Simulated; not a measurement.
# Li3SmBi2, PBE +U: a self-consistent calculation at fixed positions

Program: an electronic-structure code (development build), plane waves with its own PAW datasets. The cell is strained, with displaced atoms. It was generated, and needn't be a real material.

## Input

Lengths are in Å, energies in eV and positions fractional. Keys for the starting density, mixing and convergence are left out.

```yaml
crystal:
  lattice:
    - [2.286267, 3.972016, -0.018747]
    - [-2.345406, 4.00616, -0.004674]
    - [-0.022331, -0.021457, 7.366957]
  atoms:
    - { symbol: Li, position: [0.372191, 0.305106, 0.647927], spin: 0.0 }
    - { symbol: Li, position: [0.664801, 0.692415, 0.350022], spin: 0.0 }
    - { symbol: Li, position: [0.005078, 0.990483, 0.500749], spin: 0.0 }
    - { symbol: Sm, position: [0.970861, 0.021688, 0.994042], spin: 5.0 }
    - { symbol: Bi, position: [0.334996, 0.372659, 0.236373], spin: 0.0 }
    - { symbol: Bi, position: [0.697479, 0.606555, 0.740112], spin: 0.0 }
kpoints:
  mp_grid: { grid: [5, 5, 3], shift: [0.5, 0.0, 0.5] }
magnetization:
  spin_polarized: true
scf:
  occupations: { method: fermi_dirac }
hamiltonian:
  pseudopotentials: { kind: paw }
  xc: pbe
  hubbard:
    projectors: all-electron-ortho-atomic
    sites: [{ species: Sm, l: f, u_eff: 3.02 }]
basis:
  ecutwfc: 420
```

## Result

- Free energy: -33654.8816 eV per cell, -5609.1469 eV per atom (its zero depends on the PAW datasets)
- Energy extrapolated to zero smearing: -33654.8316 eV per cell
- Valence electrons: 55
- k-points at the start of the run: 38
- Spin: collinear
- Total spin moment of the cell: about 5.6 μB

Electrons near each atom are the smooth valence density's integral over a sphere (radii in Å: Li 1.40, Sm 1.40, Bi 1.40). The spheres may overlap, only waves up to 11 Å⁻¹ are summed, and the values aren't ionic charges. The spin moments are the program's own, from other spheres that don't overlap.

| Atom | Electrons | Spin moment, μB |
|---|---|---|
| Li 1 | 2.82 | -0.01 |
| Li 2 | 2.78 | -0.01 |
| Li 3 | 2.55 | -0.01 |
| Sm 4 | 13.76 | 5.58 |
| Bi 5 | 13.03 | -0.02 |
| Bi 6 | 13.05 | -0.02 |

Eigenvalues of the Hubbard occupation matrices (spin up; spin down):

- Sm 4 4f: 0.01 0.65 0.99 0.99 1.00 1.00 1.00; 0.00 0.00 0.00 0.00 0.00 0.00 0.00

Long-wave Fourier components of the smooth valence density, as its integral over the cell times exp(-iG·r), in electrons:

| h k l | d, Å | Re | Im |
|---|---|---|---|
| 0 0 1 | 7.367 | 8.58 | 0.54 |
| 0 1 0 | 4.031 | -3.81 | -2.38 |
| 1 1 0 | 3.989 | 4.63 | 1.04 |
| 1 0 0 | 3.980 | 1.71 | 3.11 |
| 0 0 2 | 3.683 | -8.00 | -2.11 |
| 0 1 1 | 3.540 | -0.65 | -2.82 |
| 0 1 -1 | 3.533 | 17.9 | -1.97 |
| 1 1 -1 | 3.516 | -5.65 | 1.52 |
| 1 0 -1 | 3.514 | 23.2 | -1.28 |
| 1 1 1 | 3.499 | 24.0 | 1.60 |
| 1 0 1 | 3.490 | -5.08 | 2.29 |
| 0 1 2 | 2.722 | 16.8 | 1.69 |
| 0 1 -2 | 2.716 | 23.5 | -2.40 |
| 1 0 -2 | 2.714 | 18.8 | -1.18 |

This state isn't known to be the ground state. An open f shell has many self-consistent states, and a run often ends in a higher one.
